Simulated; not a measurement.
# P3VMg2Si2, PBEsol: a self-consistent calculation at fixed positions

Program: an electronic-structure code (development build), plane waves with its own PAW datasets. The cell is a crystal's, with a point defect. It was generated, and needn't be a real material.

## Input

Lengths are in Å, energies in eV and positions fractional. Keys for the starting density, mixing and convergence are left out.

```yaml
crystal:
  lattice:
    - [-0.003319, 5.838927, 0.043425]
    - [5.721188, -0.003319, 0.068297]
    - [2.798678, 2.879491, -4.749632]
  atoms:
    - { symbol: P, position: [0.348401, 0.34966, 0.755182] }
    - { symbol: P, position: [0.603596, 0.102578, 0.238877] }
    - { symbol: V, position: [0.873003, 0.892835, 0.717026] }
    - { symbol: P, position: [0.133544, 0.638923, 0.217506] }
    - { symbol: Mg, position: [0.455972, 0.447294, 0.064211] }
    - { symbol: Mg, position: [0.256511, 0.804388, 0.463975] }
    - { symbol: Si, position: [0.009265, 0.001751, 0.996586] }
    - { symbol: Si, position: [0.74353, 0.247968, 0.489166] }
kpoints:
  mp_grid: { grid: [4, 4, 4], shift: [0.0, 0.0, 0.0] }
magnetization:
  spin_polarized: false
scf:
  occupations: { method: tetrahedron }
  lower_state_search: "off"
hamiltonian:
  pseudopotentials: { kind: paw }
  xc: pbesol
basis:
  ecutwfc: 420
```

## Result

- Free energy: -10166.2142 eV per cell, -1270.7768 eV per atom (its zero depends on the PAW datasets)
- Valence electrons: 56
- k-points at the start of the run: 36
- Spin: not polarised

Electrons near each atom are the smooth valence density's integral over a sphere (radii in Å: P 1.39, V 1.40, Mg 1.40, Si 1.40). The spheres may overlap, only waves up to 11 Å⁻¹ are summed, and the values aren't ionic charges.

| Atom | Electrons |
|---|---|
| P 1 | 4.61 |
| P 2 | 4.77 |
| V 3 | 12.19 |
| P 4 | 4.63 |
| Mg 5 | 9.49 |
| Mg 6 | 9.62 |
| Si 7 | 3.58 |
| Si 8 | 3.36 |

Long-wave Fourier components of the smooth valence density, as its integral over the cell times exp(-iG·r), in electrons:

| h k l | d, Å | Re | Im |
|---|---|---|---|
| 1 0 0 | 5.024 | -1.08 | -4.16 |
| 0 1 0 | 4.969 | 4.37 | 7.15 |
| 1 0 1 | 4.956 | -13.8 | 10.7 |
| 0 1 1 | 4.863 | -12.5 | -0.80 |
| 0 0 1 | 4.804 | -1.65 | 1.92 |
| 1 -1 0 | 4.089 | 7.28 | -1.68 |
| 1 1 1 | 4.083 | -7.12 | 1.97 |
| 1 1 0 | 3.155 | 15.2 | 15.9 |
| 1 -1 1 | 3.124 | 11.6 | 14.4 |
| 1 -1 -1 | 3.103 | 15.2 | -11.5 |
| 1 1 2 | 3.069 | 20.7 | -14.1 |
| 2 0 1 | 2.919 | 2.89 | -1.01 |
| 0 2 1 | 2.860 | 1.86 | -1.83 |
| 1 0 -1 | 2.826 | 0.71 | -4.89 |

This state isn't known to be the ground state.
